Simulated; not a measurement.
# Sc2Si4, a composed functional: a self-consistent calculation at fixed positions

Program: an electronic-structure code (development build), plane waves with its own PAW datasets. The cell is a known structure type with other elements put in, at an estimated volume, with no exact symmetry. It was generated, and needn't be a real material.

## Input

Lengths are in Å, energies in eV and positions fractional. Keys for the starting density, mixing and convergence are left out.

```yaml
crystal:
  lattice:
    - [1.79870173, 3.29984422, -3.92278442]
    - [-1.87701558, 3.24723245, -0.08012278]
    - [2.02613306, 3.23549804, 3.97762745]
  atoms:
    - { symbol: Sc, position: [0.977733, 0.006744, 0.954952] }
    - { symbol: Sc, position: [0.494212, 0.960192, 0.442112] }
    - { symbol: Si, position: [0.412735, 0.354994, 0.966392] }
    - { symbol: Si, position: [0.863552, 0.365876, 0.387243] }
    - { symbol: Si, position: [0.109216, 0.653193, 0.602044] }
    - { symbol: Si, position: [0.600643, 0.706335, 0.07162] }
kpoints:
  mp_grid: { grid: [4, 6, 4], shift: [0.5, 0.0, 0.0] }
magnetization:
  spin_polarized: false
scf:
  occupations: { method: cold, width: 0.1588 }
  lower_state_search: "off"
hamiltonian:
  pseudopotentials: { kind: paw }
  xc: { exchange: { rpbe: 0.48, pbe: 0.52 }, correlation: pbe }
basis:
  ecutwfc: 420
```

## Result

- Free energy: -6824.1346 eV per cell, -1137.3558 eV per atom (its zero depends on the PAW datasets)
- Energy extrapolated to zero smearing: -6824.1330 eV per cell
- Valence electrons: 38
- k-points at the start of the run: 48
- Spin: not polarised

Electrons near each atom are the smooth valence density's integral over a sphere (radii in Å: Sc 1.40, Si 1.40). The spheres may overlap, only waves up to 11 Å⁻¹ are summed, and the values aren't ionic charges.

| Atom | Electrons |
|---|---|
| Sc 1 | 9.66 |
| Sc 2 | 9.81 |
| Si 3 | 4.15 |
| Si 4 | 4.02 |
| Si 5 | 3.69 |
| Si 6 | 4.43 |

Long-wave Fourier components of the smooth valence density, as its integral over the cell times exp(-iG·r), in electrons:

| h k l | d, Å | Re | Im |
|---|---|---|---|
| 0 0 1 | 5.158 | 1.09 | -1.46 |
| 1 0 0 | 4.953 | -0.74 | 1.42 |
| 1 0 -1 | 3.945 | 7.30 | -4.16 |
| 1 1 0 | 3.443 | 0.18 | -1.24 |
| 0 1 1 | 3.331 | 0.69 | -2.20 |
| 1 0 1 | 3.289 | 10.6 | 5.81 |
| 1 1 1 | 3.257 | 8.53 | 7.07 |
| 0 1 0 | 3.256 | 10.4 | 1.80 |
| 1 1 -1 | 2.585 | 12.0 | -1.53 |
| 0 0 2 | 2.579 | 9.93 | 6.39 |
| 2 1 0 | 2.533 | 12.1 | 2.84 |
| 0 1 2 | 2.491 | 8.33 | 6.95 |
| 1 0 -2 | 2.478 | 0.53 | 0.94 |
| 2 0 0 | 2.476 | 10.6 | 1.76 |

This state isn't known to be the ground state.
